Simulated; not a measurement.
# V8Te8, PBE: a self-consistent calculation at fixed positions

Program: an electronic-structure code (development build), plane waves with its own PAW datasets. The cell is strained, with displaced atoms. It was generated, and needn't be a real material.

## Input

Lengths are in Å, energies in eV and positions fractional. Keys for the starting density, mixing and convergence are left out.

```yaml
crystal:
  lattice:
    - [5.813275, 3.474463, 0.036103]
    - [-3.664141, 6.582813, 0.033635]
    - [0.014985, 0.03883, 5.917157]
  atoms:
    - { symbol: V, position: [0.995032, 0.988745, 0.992642] }
    - { symbol: V, position: [0.00511, 0.508845, 0.012832] }
    - { symbol: V, position: [0.491456, 0.751445, 0.007233] }
    - { symbol: V, position: [0.502115, 0.248583, 0.998072] }
    - { symbol: V, position: [0.985222, 0.997507, 0.497425] }
    - { symbol: V, position: [0.999305, 0.501969, 0.488001] }
    - { symbol: V, position: [0.489409, 0.759431, 0.506681] }
    - { symbol: V, position: [0.501069, 0.245431, 0.503166] }
    - { symbol: Te, position: [0.174568, 0.252863, 0.244519] }
    - { symbol: Te, position: [0.151873, 0.751209, 0.253906] }
    - { symbol: Te, position: [0.666328, 0.011844, 0.253451] }
    - { symbol: Te, position: [0.66879, 0.493014, 0.252534] }
    - { symbol: Te, position: [0.329757, 0.504077, 0.731019] }
    - { symbol: Te, position: [0.323866, 0.003515, 0.749324] }
    - { symbol: Te, position: [0.830936, 0.251663, 0.753785] }
    - { symbol: Te, position: [0.835291, 0.744811, 0.735018] }
kpoints:
  mp_grid: { grid: [3, 3, 3], shift: [0.0, 0.5, 0.0] }
magnetization:
  spin_polarized: false
scf:
  occupations: { method: fermi_dirac }
  lower_state_search: "off"
hamiltonian:
  pseudopotentials: { kind: paw }
  xc: pbe
basis:
  ecutwfc: 420
```

## Result

- Free energy: -79137.4021 eV per cell, -4946.0876 eV per atom (its zero depends on the PAW datasets)
- Energy extrapolated to zero smearing: -79136.9035 eV per cell
- Valence electrons: 232
- k-points at the start of the run: 14
- Spin: not polarised

Electrons near each atom are the smooth valence density's integral over a sphere (radii in Å: V 1.40, Te 1.40). The spheres may overlap, only waves up to 11 Å⁻¹ are summed, and the values aren't ionic charges.

| Atom | Electrons |
|---|---|
| V 1 | 12.37 |
| V 2 | 12.39 |
| V 3 | 12.22 |
| V 4 | 12.40 |
| V 5 | 12.42 |
| V 6 | 12.49 |
| V 7 | 12.36 |
| V 8 | 12.46 |
| Te 9 | 14.38 |
| Te 10 | 14.47 |
| Te 11 | 14.44 |
| Te 12 | 14.38 |
| Te 13 | 14.39 |
| Te 14 | 14.41 |
| Te 15 | 14.38 |
| Te 16 | 14.41 |

Long-wave Fourier components of the smooth valence density, as the integral over the cell of the density times exp(-iG·r), in electrons:

| h k l | d, Å | Re | Im |
|---|---|---|---|
| 0 1 0 | 7.530 | 0.46 | 0.16 |
| 1 0 0 | 6.769 | 1.60 | -0.13 |
| 0 0 1 | 5.917 | -3.05 | -1.26 |
| 1 1 0 | 5.113 | 0.81 | 5.31 |
| 1 -1 0 | 4.959 | -3.37 | -3.43 |
| 0 1 1 | 4.672 | -0.42 | 0.57 |
| 0 1 -1 | 4.633 | 1.69 | -2.91 |
| 1 0 1 | 4.478 | 1.35 | -2.08 |
| 1 0 -1 | 4.432 | -0.26 | 0.55 |
| 1 1 1 | 3.895 | 2.85 | 0.56 |
| 1 1 -1 | 3.842 | -1.60 | -3.43 |
| 1 -1 1 | 3.804 | -1.12 | 0.84 |
| 1 -1 -1 | 3.797 | 0.46 | -3.47 |
| 0 2 0 | 3.765 | -0.21 | -0.72 |

This state isn't known to be the ground state.
